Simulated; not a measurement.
# SnHgK2Se4, r2SCAN: a self-consistent calculation at fixed positions

Program: an electronic-structure code (development build), plane waves with its own PAW datasets. The cell is a slab in vacuum. It was generated, and needn't be a real material.

## Input

Lengths are in Å, energies in eV and positions fractional. Keys for the starting density, mixing and convergence are left out.

```yaml
crystal:
  lattice:
    - [11.449562, 0.0, 0.0]
    - [0.301117, 6.713751, 0.0]
    - [0.0, 0.0, 19.19205418]
  atoms:
    - { symbol: Sn, position: [0.449121, 0.000302, 0.45191775] }
    - { symbol: Hg, position: [0.951944, 0.936935, 0.44289162] }
    - { symbol: K, position: [0.70539, 0.325122, 0.49140369] }
    - { symbol: K, position: [0.196484, 0.325104, 0.49728572] }
    - { symbol: Se, position: [0.781313, 0.826922, 0.49858903] }
    - { symbol: Se, position: [0.439687, 0.562473, 0.44609036] }
    - { symbol: Se, position: [0.124871, 0.775244, 0.49075122] }
    - { symbol: Se, position: [0.438357, 0.119317, 0.55710838] }
kpoints:
  mp_grid: { grid: [2, 3, 1], shift: [0.5, 0.0, 0.0] }
magnetization:
  spin_polarized: false
scf:
  occupations: { method: cold, width: 0.0158 }
  lower_state_search: "off"
hamiltonian:
  pseudopotentials: { kind: paw }
  xc: r2scan
efield:
  axis: 3
  dipole_correction: true
basis:
  ecutwfc: 500
```

## Result

- Free energy: -44863.6736 eV per cell, -5607.9592 eV per atom (its zero depends on the PAW datasets)
- Energy extrapolated to zero smearing: -44863.6737 eV per cell
- Valence electrons: 116
- k-points at the start of the run: 3
- Spin: not polarised

Electrons near each atom are the smooth valence density's integral over a sphere (radii in Å: Sn 1.40, Hg 1.40, K 1.40, Se 1.40). The spheres may overlap, only waves up to 11 Å⁻¹ are summed, and the values aren't ionic charges.

| Atom | Electrons |
|---|---|
| Sn 1 | 12.31 |
| Hg 2 | 18.69 |
| K 3 | 7.79 |
| K 4 | 7.82 |
| Se 5 | 14.96 |
| Se 6 | 14.73 |
| Se 7 | 14.95 |
| Se 8 | 15.21 |

Long-wave Fourier components of the smooth valence density, as its integral over the cell times exp(-iG·r), in electrons:

| h k l | d, Å | Re | Im |
|---|---|---|---|
| 0 0 1 | 19.192 | -111 | -12.4 |
| 1 0 0 | 11.438 | -8.77 | -5.75 |
| 1 0 1 | 9.825 | 8.15 | 1.69 |
| 1 0 -1 | 9.825 | 6.80 | 8.57 |
| 0 0 2 | 9.596 | 95.7 | 22.6 |
| 1 0 2 | 7.351 | -5.11 | 2.78 |
| 1 0 -2 | 7.351 | -2.78 | -9.62 |
| 0 1 0 | 6.714 | 28.2 | 17.0 |
| 0 0 3 | 6.397 | -74.5 | -29.2 |
| 0 1 1 | 6.337 | -18.1 | -17.6 |
| 0 1 -1 | 6.337 | -34.6 | -15.8 |
| 1 1 0 | 5.907 | 3.61 | 29.8 |
| 2 0 0 | 5.719 | 19.1 | 19.4 |
| 1 -1 0 | 5.680 | 15.6 | -15.6 |

This state isn't known to be the ground state.
